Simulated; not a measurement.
# SmMn5, PBE +U: a self-consistent calculation at fixed positions

Program: an electronic-structure code (development build), plane waves with its own PAW datasets. The cell is a known structure type with other elements put in, at an estimated volume. It was generated, and needn't be a real material.

## Input

Lengths are in Å, energies in eV and positions fractional. Keys for the starting density, mixing and convergence are left out.

```yaml
crystal:
  lattice:
    - [2.53702982, 4.39426037, 0.0]
    - [-2.53702982, 4.39426037, 0.0]
    - [0.0, 0.0, 4.28058478]
  atoms:
    - { symbol: Sm, position: [0.0, 0.0, 0.0] }
    - { symbol: Mn, position: [0.3333, 0.3334, 0.0] }
    - { symbol: Mn, position: [0.6666, 0.6667, 0.0] }
    - { symbol: Mn, position: [0.5, 0.5, 0.5] }
    - { symbol: Mn, position: [0.5, 0.0, 0.5] }
    - { symbol: Mn, position: [0.0, 0.5, 0.5] }
kpoints:
  mp_grid: { grid: [4, 4, 4], shift: [0.0, 0.0, 0.0] }
magnetization:
  spin_polarized: true
scf:
  occupations: { method: gaussian, width: 0.021 }
hamiltonian:
  pseudopotentials: { kind: paw }
  xc: pbe
  hubbard:
    projectors: all-electron-ortho-atomic
    sites:
      - { species: Mn, l: d, u: 2.68, j: 0.43 }
      - { species: Sm, l: f, u: 3.39, j: 0.69 }
basis:
  ecutwfc: 420
```

## Result

- Free energy: -27729.6932 eV per cell, -4621.6155 eV per atom (its zero depends on the PAW datasets)
- Energy extrapolated to zero smearing: -27729.6926 eV per cell
- Valence electrons: 91
- k-points at the start of the run: 36 (the crystal's symmetry wasn't imposed)
- Spin: collinear
- Total spin moment of the cell: about 1.5 μB

Electrons near each atom are the smooth valence density's integral over a sphere (radii in Å: Sm 1.40, Mn 1.40). The spheres may overlap, only waves up to 11 Å⁻¹ are summed, and the values aren't ionic charges. The spin moments are the program's own, from other spheres that don't overlap.

| Atom | Electrons | Spin moment, μB |
|---|---|---|
| Sm 1 | 13.87 | 5.41 |
| Mn 2 | 14.56 | -3.63 |
| Mn 3 | 14.56 | -3.63 |
| Mn 4 | 14.62 | 3.41 |
| Mn 5 | 14.59 | -3.65 |
| Mn 6 | 14.62 | 3.41 |

Long-wave Fourier components of the smooth valence density, as its integral over the cell times exp(-iG·r), in electrons:

| h k l | d, Å | Re | Im |
|---|---|---|---|
| 0 1 0 | 4.394 | -13.2 | 0.00 |
| 1 0 0 | 4.394 | -13.2 | 0.00 |
| 1 1 0 | 4.394 | -13.2 | 0.00 |
| 0 0 1 | 4.281 | -0.82 | 0.00 |
| 0 1 1 | 3.066 | 8.94 | 0.00 |
| 0 1 -1 | 3.066 | 8.94 | 0.00 |
| 1 0 1 | 3.066 | 8.86 | 0.00 |
| 1 0 -1 | 3.066 | 8.86 | 0.00 |
| 1 1 1 | 3.066 | 8.87 | 0.00 |
| 1 1 -1 | 3.066 | 8.87 | 0.00 |
| 1 -1 0 | 2.537 | 16.4 | 0.01 |
| 1 2 0 | 2.537 | 16.4 | -0.01 |
| 2 1 0 | 2.537 | 16.5 | 0.01 |
| 0 2 0 | 2.197 | 22.4 | 0.01 |

This state isn't known to be the ground state. An open f shell has many self-consistent states, and a run often ends in a higher one.
